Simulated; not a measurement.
# Fe2N4C2, PBE: a self-consistent calculation at fixed positions

Program: an electronic-structure code (development build), plane waves with its own PAW datasets. The cell is strained, with displaced atoms. It was generated, and needn't be a real material.

## Input

Lengths are in Å, energies in eV and positions fractional. Keys for the starting density, mixing and convergence are left out.

```yaml
crystal:
  lattice:
    - [1.649989, 2.873646, -0.017462]
    - [-1.569009, 2.826892, -0.040166]
    - [0.065292, -0.095683, 9.384484]
  atoms:
    - { symbol: Fe, position: [0.990704, 0.99257, 0.497288], spin: 4, spin_axis: [1.0, 0.0, 0.0] }
    - { symbol: Fe, position: [0.013557, 0.995448, 0.001975], spin: 4, spin_axis: [-0.5, 0.86602, 0.0] }
    - { symbol: "N", position: [0.6535, 0.656184, 0.381517] }
    - { symbol: "N", position: [0.342999, 0.318359, 0.883344] }
    - { symbol: "N", position: [0.696318, 0.651434, 0.132615] }
    - { symbol: "N", position: [0.354948, 0.316258, 0.619173] }
    - { symbol: C, position: [0.644102, 0.658477, 0.256568] }
    - { symbol: C, position: [0.307567, 0.332606, 0.748933] }
kpoints:
  mp_grid: { grid: [6, 6, 2], shift: [0.0, 0.0, 0.0] }
magnetization:
  noncollinear: true
  spin_orbit: false
scf:
  occupations: { method: gaussian, width: 0.047 }
hamiltonian:
  pseudopotentials: { kind: paw }
  xc: pbe
basis:
  ecutwfc: 420
```

## Result

- Free energy: -10996.4595 eV per cell, -1374.5574 eV per atom (its zero depends on the PAW datasets)
- Energy extrapolated to zero smearing: -10996.4583 eV per cell
- Valence electrons: 60
- k-points at the start of the run: 40
- Spin: spinor wavefunctions
- Total spin moment of the cell: about (0.0, 0.0, 0.0) μB

Electrons near each atom are the smooth valence density's integral over a sphere (radii in Å: Fe 1.40, N 1.02, C 1.06). The spheres may overlap, only waves up to 11 Å⁻¹ are summed, and the values aren't ionic charges. The spin moments are the program's own, under a smooth weight round each atom that overlaps its neighbours', so an atom can show some of a neighbour's spin and they needn't add up to the total.

| Atom | Electrons | Spin moment (x, y, z), μB |
|---|---|---|
| Fe 1 | 15.40 | 2.76, -1.61, 0.00 |
| Fe 2 | 15.30 | -2.78, 1.63, 0.00 |
| N 3 | 5.51 | 0.19, -0.11, 0.00 |
| N 4 | 5.28 | -0.18, 0.10, 0.00 |
| N 5 | 5.47 | -0.14, 0.09, 0.00 |
| N 6 | 5.36 | 0.16, -0.09, 0.00 |
| C 7 | 5.65 | 0.01, 0.00, 0.00 |
| C 8 | 5.12 | 0.00, 0.00, 0.00 |

Long-wave Fourier components of the smooth valence density, as the integral over the cell of the density times exp(-iG·r), in electrons:

| h k l | d, Å | Re | Im |
|---|---|---|---|
| 0 0 1 | 9.382 | -0.43 | -0.78 |
| 0 0 2 | 4.691 | 21.9 | 0.33 |
| 0 0 3 | 3.127 | -0.22 | -0.33 |
| 1 1 0 | 2.849 | 13.6 | 0.04 |
| 1 0 0 | 2.837 | 13.2 | -0.05 |
| 0 1 0 | 2.768 | 13.3 | 0.26 |
| 1 1 -1 | 2.742 | 10.5 | -0.41 |
| 1 0 1 | 2.718 | 11.5 | -1.90 |
| 1 0 -1 | 2.714 | -9.93 | -1.34 |
| 1 1 1 | 2.711 | -11.3 | -2.16 |
| 0 1 -1 | 2.671 | -10.6 | -1.06 |
| 0 1 1 | 2.639 | 10.6 | 0.14 |
| 1 1 -2 | 2.458 | 20.8 | 0.71 |
| 1 0 2 | 2.430 | 21.3 | -1.00 |

This state isn't known to be the ground state.
